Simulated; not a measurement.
# S6P2Au2, r2SCANh: a self-consistent calculation at fixed positions

Program: an electronic-structure code (development build), plane waves with its own PAW datasets. The cell is a known structure type with other elements put in, then strained and with its atoms displaced. It was generated, and needn't be a real material.

## Input

Lengths are in Å, energies in eV and positions fractional. Keys for the starting density, mixing and convergence are left out.

```yaml
crystal:
  lattice:
    - [6.147937, -0.07573, -0.055179]
    - [-3.065685, 5.545207, 0.07332]
    - [-1.929346, -1.892399, 6.417949]
  atoms:
    - { symbol: S, position: [0.054184, 0.323925, 0.176801] }
    - { symbol: S, position: [0.91314, 0.645864, 0.805384] }
    - { symbol: S, position: [0.274111, 0.239608, 0.72024] }
    - { symbol: S, position: [0.705019, 0.7419, 0.263683] }
    - { symbol: S, position: [0.508392, 0.163694, 0.291632] }
    - { symbol: S, position: [0.49324, 0.849537, 0.724215] }
    - { symbol: P, position: [0.451731, 0.436356, 0.335289] }
    - { symbol: P, position: [0.543256, 0.550831, 0.673187] }
    - { symbol: Au, position: [0.892737, 0.262225, 0.651057] }
    - { symbol: Au, position: [0.123435, 0.744989, 0.339505] }
kpoints:
  mp_grid: { grid: [2, 2, 2], shift: [0, 0, 0] }
magnetization:
  spin_polarized: false
scf:
  occupations: { method: fermi_dirac, width: 0.0492 }
hamiltonian:
  pseudopotentials: { kind: paw }
  xc: r2scanh
basis:
  ecutwfc: 500
```

## Result

The hybrid ran on the mesh above. Its free energy and density were then corrected to a 4×4×3 mesh, by adding the change that an r2SCAN run showed between the two meshes.

- Free energy: -33276.7519 eV per cell, -3327.6752 eV per atom (its zero depends on the PAW datasets)
- Valence electrons: 84
- k-points at the start of the run: 8
- Spin: not polarised

Electrons near each atom are the smooth valence density's integral over a sphere (radii in Å: S 1.32, P 1.39, Au 1.40). The spheres may overlap, only waves up to 11 Å⁻¹ are summed, and the values aren't ionic charges.

| Atom | Electrons |
|---|---|
| S 1 | 5.32 |
| S 2 | 5.53 |
| S 3 | 5.54 |
| S 4 | 5.43 |
| S 5 | 5.50 |
| S 6 | 5.30 |
| P 7 | 5.65 |
| P 8 | 5.70 |
| Au 9 | 17.79 |
| Au 10 | 17.69 |

Long-wave Fourier components of the smooth valence density, as its integral over the cell times exp(-iG·r), in electrons:

| h k l | d, Å | Re | Im |
|---|---|---|---|
| 0 0 1 | 6.416 | -22.1 | -0.21 |
| 1 -1 0 | 5.349 | -13.1 | 0.34 |
| 0 1 0 | 5.289 | -7.99 | -0.88 |
| 1 0 0 | 4.945 | 14.4 | -0.55 |
| 1 0 -1 | 4.921 | 8.47 | 0.09 |
| 0 1 -1 | 4.789 | -17.4 | 1.78 |
| 1 -1 -1 | 4.394 | 23.5 | -0.57 |
| 1 -1 1 | 3.872 | -6.27 | 0.63 |
| 0 1 1 | 3.616 | 17.5 | 0.45 |
| 1 0 1 | 3.350 | -16.6 | 1.08 |
| 1 0 -2 | 3.328 | -15.1 | 2.95 |
| 0 0 2 | 3.208 | -25.6 | -0.91 |
| 0 1 -2 | 3.162 | 25.9 | -2.27 |
| 1 -2 0 | 3.154 | -20.9 | 0.82 |

This state isn't known to be the ground state.
